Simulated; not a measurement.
# PdMn3N, a composed functional: a self-consistent calculation at fixed positions

Program: an electronic-structure code (development build), plane waves with its own PAW datasets. The cell is strained, with displaced atoms. It was generated, and needn't be a real material.

## Input

Lengths are in Å, energies in eV and positions fractional. Keys for the starting density, mixing and convergence are left out.

```yaml
crystal:
  lattice:
    - [3.847866, 0.064956, 0.073]
    - [0.064956, 4.013109, 0.036056]
    - [0.073, 0.036056, 3.869872]
  atoms:
    - { symbol: Pd, position: [0.994665, 0.040302, 0.967798] }
    - { symbol: Mn, position: [0.963317, 0.469694, 0.487471] }
    - { symbol: Mn, position: [0.485811, 0.029138, 0.518064] }
    - { symbol: Mn, position: [0.572959, 0.516739, 0.019728] }
    - { symbol: "N", position: [0.542384, 0.492803, 0.537585] }
kpoints:
  mp_grid: { grid: [5, 5, 5], shift: [0.5, 0.0, 0.0] }
magnetization:
  spin_polarized: true
scf:
  occupations: { method: fermi_dirac }
hamiltonian:
  pseudopotentials: { kind: paw }
  xc: { exchange: { rpbe: 0.74, slater: 0.26 }, correlation: lyp }
basis:
  ecutwfc: 420
```

## Result

- Free energy: -18952.4571 eV per cell, -3790.4914 eV per atom (its zero depends on the PAW datasets)
- Energy extrapolated to zero smearing: -18952.3842 eV per cell
- Valence electrons: 68
- k-points at the start of the run: 63
- Spin: collinear
- Total spin moment of the cell: about 2.9 μB

Electrons near each atom are the smooth valence density's integral over a sphere (radii in Å: Pd 1.40, Mn 1.40, N 1.02). The spheres may overlap, only waves up to 11 Å⁻¹ are summed, and the values aren't ionic charges. The spin moments are the program's own, from other spheres that don't overlap.

| Atom | Electrons | Spin moment, μB |
|---|---|---|
| Pd 1 | 17.50 | 0.14 |
| Mn 2 | 15.60 | -1.93 |
| Mn 3 | 14.88 | 2.36 |
| Mn 4 | 15.10 | 2.20 |
| N 5 | 5.42 | -0.03 |

Long-wave Fourier components of the smooth valence density, as its integral over the cell times exp(-iG·r), in electrons:

| h k l | d, Å | Re | Im |
|---|---|---|---|
| 0 1 0 | 4.011 | -2.36 | -6.93 |
| 0 0 1 | 3.867 | -2.13 | 2.63 |
| 1 0 0 | 3.844 | -0.94 | 8.42 |
| 1 1 0 | 2.822 | 3.27 | -11.7 |
| 0 1 1 | 2.808 | 4.48 | 6.70 |
| 1 0 1 | 2.779 | 5.59 | 3.19 |
| 0 1 -1 | 2.760 | 2.84 | -2.28 |
| 1 -1 0 | 2.731 | 3.23 | -4.40 |
| 1 0 -1 | 2.677 | 4.22 | 1.77 |
| 1 1 1 | 2.324 | 29.3 | -2.09 |
| 1 -1 1 | 2.247 | 29.5 | 3.90 |
| 1 1 -1 | 2.238 | 29.1 | -4.14 |
| 1 -1 -1 | 2.216 | 30.0 | 1.85 |
| 0 2 0 | 2.006 | 30.0 | -4.89 |

This state isn't known to be the ground state.
